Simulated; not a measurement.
# Al2PbSe4, PBE: a self-consistent calculation at fixed positions

Program: an electronic-structure code (development build), plane waves with its own PAW datasets. The cell is a known structure type with other elements put in, at an estimated volume. It was generated, and needn't be a real material.

## Input

Lengths are in Å, energies in eV and positions fractional. Keys for the starting density, mixing and convergence are left out.

```yaml
crystal:
  lattice:
    - [0.0, 5.712546, 0.0]
    - [5.712546, 0.0, 0.0]
    - [2.856273, 2.856273, -5.374276]
  atoms:
    - { symbol: Al, position: [0.75, 0.25, 0.5] }
    - { symbol: Pb, position: [0.0, 0.0, 0.0] }
    - { symbol: Se, position: [0.403, 0.413, 0.724] }
    - { symbol: Se, position: [0.587, 0.127, 0.276] }
    - { symbol: Se, position: [0.873, 0.863, 0.724] }
    - { symbol: Se, position: [0.137, 0.597, 0.276] }
    - { symbol: Al, position: [0.5, 0.5, 0.0] }
kpoints:
  mp_grid: { grid: [4, 4, 4], shift: [0.0, 0.0, 0.5] }
magnetization:
  spin_polarized: false
scf:
  occupations: { method: fermi_dirac }
  lower_state_search: "off"
hamiltonian:
  pseudopotentials: { kind: paw }
  xc: pbe
basis:
  ecutwfc: 420
```

## Result

- Free energy: -34861.2135 eV per cell, -4980.1734 eV per atom (its zero depends on the PAW datasets)
- Energy extrapolated to zero smearing: -34861.2093 eV per cell
- Valence electrons: 84
- k-points at the start of the run: 12
- Spin: not polarised

Electrons near each atom are the smooth valence density's integral over a sphere (radii in Å: Al 1.40, Pb 1.40, Se 1.40). The spheres may overlap, only waves up to 11 Å⁻¹ are summed, and the values aren't ionic charges.

| Atom | Electrons |
|---|---|
| Al 1 | 2.28 |
| Pb 2 | 12.23 |
| Se 3 | 15.24 |
| Se 4 | 15.24 |
| Se 5 | 15.24 |
| Se 6 | 15.24 |
| Al 7 | 2.34 |

Long-wave Fourier components of the smooth valence density, as the integral over the cell of the density times exp(-iG·r), in electrons:

| h k l | d, Å | Re | Im |
|---|---|---|---|
| 0 0 1 | 5.374 | 1.96 | 0.00 |
| 0 1 0 | 5.044 | 4.75 | -0.25 |
| 0 1 1 | 5.044 | 4.75 | 0.25 |
| 1 0 0 | 5.044 | 4.75 | 0.25 |
| 1 0 1 | 5.044 | 4.75 | -0.25 |
| 1 1 1 | 4.039 | 10.3 | 0.00 |
| 1 -1 0 | 4.039 | 10.3 | 0.00 |
| 1 1 0 | 3.229 | 9.16 | 44.5 |
| 1 1 2 | 3.229 | 9.16 | -44.5 |
| 1 -1 1 | 3.229 | 9.16 | 44.5 |
| 1 -1 -1 | 3.229 | 9.16 | -44.5 |
| 0 1 2 | 3.035 | 11.9 | -1.06 |
| 0 1 -1 | 3.035 | 11.9 | 1.06 |
| 1 0 2 | 3.035 | 11.9 | 1.06 |

This state isn't known to be the ground state.
